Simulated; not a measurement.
# La2, r2SCAN: a self-consistent calculation at fixed positions

Program: an electronic-structure code (development build), plane waves with its own PAW datasets. The cell is a known structure type with other elements put in, at an estimated volume. It was generated, and needn't be a real material.

## Input

Lengths are in Å, energies in eV and positions fractional. Keys for the starting density, mixing and convergence are left out.

```yaml
crystal:
  lattice:
    - [1.98255233, 3.31193405, -0.04799907]
    - [-1.96219358, 3.30018059, -0.02765341]
    - [-0.03226735, -0.06927155, 6.43034155]
  atoms:
    - { symbol: La, position: [0.335459, 0.309228, 0.239833] }
    - { symbol: La, position: [0.675816, 0.678541, 0.743774] }
kpoints:
  mp_grid: { grid: [5, 5, 3], shift: [0.5, 0.0, 0.5] }
magnetization:
  spin_polarized: false
scf:
  occupations: { method: methfessel_paxton, width: 0.0559 }
  lower_state_search: "off"
hamiltonian:
  pseudopotentials: { kind: paw }
  xc: r2scan
basis:
  ecutwfc: 500
```

## Result

- Free energy: -12529.1933 eV per cell, -6264.5966 eV per atom (its zero depends on the PAW datasets)
- Energy extrapolated to zero smearing: -12529.1930 eV per cell
- Valence electrons: 22
- k-points at the start of the run: 38
- Spin: not polarised

Electrons near each atom are the smooth valence density's integral over a sphere (radii in Å: La 1.40). The spheres may overlap, only waves up to 11 Å⁻¹ are summed, and the values aren't ionic charges.

| Atom | Electrons |
|---|---|
| La 1 | 8.17 |
| La 2 | 8.17 |

Long-wave Fourier components of the smooth valence density, as its integral over the cell times exp(-iG·r), in electrons:

| h k l | d, Å | Re | Im |
|---|---|---|---|
| 0 0 1 | 6.429 | 0.21 | 0.01 |
| 1 0 0 | 3.396 | -4.54 | 0.16 |
| 0 1 0 | 3.379 | -3.76 | -0.14 |
| 1 1 0 | 3.305 | -5.60 | -0.02 |
| 0 0 2 | 3.214 | -8.65 | -0.89 |
| 1 0 -1 | 3.028 | 6.85 | -0.60 |
| 0 1 -1 | 2.994 | 7.08 | -0.09 |
| 0 1 1 | 2.987 | -7.11 | -0.64 |
| 1 0 1 | 2.978 | -6.79 | -0.11 |
| 1 1 -1 | 2.966 | -6.12 | 0.30 |
| 1 1 1 | 2.913 | 5.83 | 0.32 |
| 1 0 -2 | 2.358 | 2.48 | -0.35 |
| 0 1 -2 | 2.332 | 2.04 | -0.13 |
| 1 1 -2 | 2.330 | 2.88 | -0.29 |

This state isn't known to be the ground state.
